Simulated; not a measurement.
# O6Sr2CuTe, r2SCAN: a self-consistent calculation at fixed positions

Program: an electronic-structure code (development build), plane waves with its own PAW datasets. The cell is strained, with displaced atoms. It was generated, and needn't be a real material.

## Input

Lengths are in Å, energies in eV and positions fractional. Keys for the starting density, mixing and convergence are left out.

```yaml
crystal:
  lattice:
    - [-0.012456, 5.71015, 0.007333]
    - [5.494331, -0.012456, -0.114452]
    - [2.830151, 2.843131, -4.232267]
  atoms:
    - { symbol: O, position: [0.192586, 0.296793, 0.001922] }
    - { symbol: O, position: [0.294855, 0.79792, 0.001505] }
    - { symbol: O, position: [0.78161, 0.68953, 0.011963] }
    - { symbol: O, position: [0.670168, 0.180774, 0.994925] }
    - { symbol: O, position: [0.277835, 0.269816, 0.474197] }
    - { symbol: O, position: [0.689456, 0.729546, 0.571399] }
    - { symbol: Sr, position: [0.742279, 0.228289, 0.522318] }
    - { symbol: Sr, position: [0.259993, 0.767456, 0.477822] }
    - { symbol: Cu, position: [0.984688, 0.948576, 0.029622] }
    - { symbol: Te, position: [0.511015, 0.510833, 0.990921] }
kpoints:
  mp_grid: { grid: [4, 4, 4], shift: [0.0, 0.5, 0.0] }
magnetization:
  spin_polarized: false
scf:
  occupations: { method: gaussian, width: 0.0727 }
  lower_state_search: "off"
hamiltonian:
  pseudopotentials: { kind: paw }
  xc: r2scan
basis:
  ecutwfc: 500
```

## Result

- Free energy: -24150.6488 eV per cell, -2415.0649 eV per atom (its zero depends on the PAW datasets)
- Energy extrapolated to zero smearing: -24150.6402 eV per cell
- Valence electrons: 91
- k-points at the start of the run: 32
- Spin: not polarised

Electrons near each atom are the smooth valence density's integral over a sphere (radii in Å: O 0.95, Sr 1.40, Cu 1.40, Te 1.40). The spheres may overlap, only waves up to 11 Å⁻¹ are summed, and the values aren't ionic charges.

| Atom | Electrons |
|---|---|
| O 1 | 5.64 |
| O 2 | 5.75 |
| O 3 | 5.79 |
| O 4 | 5.71 |
| O 5 | 5.67 |
| O 6 | 5.88 |
| Sr 7 | 8.06 |
| Sr 8 | 8.04 |
| Cu 9 | 18.69 |
| Te 10 | 15.20 |

Long-wave Fourier components of the smooth valence density, as the integral over the cell of the density times exp(-iG·r), in electrons:

| h k l | d, Å | Re | Im |
|---|---|---|---|
| 1 0 0 | 4.719 | -0.40 | 1.82 |
| 1 0 1 | 4.708 | 2.04 | -1.73 |
| 0 1 1 | 4.679 | 3.56 | 3.00 |
| 0 1 0 | 4.502 | 4.42 | 6.05 |
| 0 0 1 | 4.176 | 25.9 | -1.26 |
| 1 -1 0 | 3.966 | 22.7 | -2.43 |
| 1 1 1 | 3.949 | 21.5 | 2.87 |
| 1 -1 -1 | 2.923 | 22.8 | -2.91 |
| 1 1 2 | 2.911 | 20.6 | 2.99 |
| 2 0 1 | 2.855 | 27.0 | -2.46 |
| 1 -1 1 | 2.831 | 19.5 | -5.52 |
| 1 1 0 | 2.829 | 19.5 | 3.80 |
| 0 2 1 | 2.745 | 24.6 | 3.35 |
| 0 1 2 | 2.526 | 8.89 | -1.66 |

This state isn't known to be the ground state.
